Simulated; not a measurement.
# Ru2Ti2, LDA: a self-consistent calculation at fixed positions

Program: an electronic-structure code (development build), plane waves with its own PAW datasets. The cell is a known structure type with other elements put in, at an estimated volume. It was generated, and needn't be a real material.

## Input

Lengths are in Å, energies in eV and positions fractional. Keys for the starting density, mixing and convergence are left out.

```yaml
crystal:
  lattice:
    - [3.068522, 3.068522, 0.0]
    - [3.068522, -3.068522, 0.0]
    - [0.0, 0.0, 3.068522]
  atoms:
    - { symbol: Ru, position: [0.0, 0.5, 0.5] }
    - { symbol: Ru, position: [0.5, 0.0, 0.5] }
    - { symbol: Ti, position: [0.0, 0.0, 0.0] }
    - { symbol: Ti, position: [0.5, 0.5, 0.0] }
kpoints:
  mp_grid: { grid: [4, 4, 6], shift: [0.0, 0.0, 0.0] }
magnetization:
  spin_polarized: true
  magnetic_field: 262.67
scf:
  occupations: { method: fermi_dirac }
hamiltonian:
  pseudopotentials: { kind: paw }
  xc: lda
basis:
  ecutwfc: 420
```

## Result

- Free energy: -16420.1736 eV per cell, -4105.0434 eV per atom (its zero depends on the PAW datasets)
- Energy extrapolated to zero smearing: -16420.1477 eV per cell
- Valence electrons: 56
- k-points at the start of the run: 24
- Spin: collinear, with every site's spin moment under 0.01 μB

Electrons near each atom are the smooth valence density's integral over a sphere (radii in Å: Ru 1.40, Ti 1.40). The spheres may overlap, only waves up to 11 Å⁻¹ are summed, and the values aren't ionic charges.

| Atom | Electrons |
|---|---|
| Ru 1 | 15.32 |
| Ru 2 | 15.32 |
| Ti 3 | 11.26 |
| Ti 4 | 11.26 |

Long-wave Fourier components of the smooth valence density, as its integral over the cell times exp(-iG·r), in electrons:

| h k l | d, Å | Re | Im |
|---|---|---|---|
| 0 0 1 | 3.068 | -4.86 | 0.00 |
| 1 1 0 | 3.068 | -4.86 | 0.00 |
| 1 -1 0 | 3.068 | -4.86 | 0.00 |
| 0 2 0 | 2.170 | 23.6 | 0.00 |
| 1 1 1 | 2.170 | 23.6 | 0.00 |
| 1 1 -1 | 2.170 | 23.6 | 0.00 |
| 1 -1 1 | 2.170 | 23.6 | 0.00 |
| 1 -1 -1 | 2.170 | 23.6 | 0.00 |
| 2 0 0 | 2.170 | 23.6 | 0.00 |
| 0 2 1 | 1.772 | -1.06 | 0.00 |
| 0 2 -1 | 1.772 | -1.06 | 0.00 |
| 2 0 1 | 1.772 | -1.06 | 0.00 |
| 2 0 -1 | 1.772 | -1.06 | 0.00 |
| 0 0 2 | 1.534 | 12.7 | 0.00 |

This state isn't known to be the ground state.
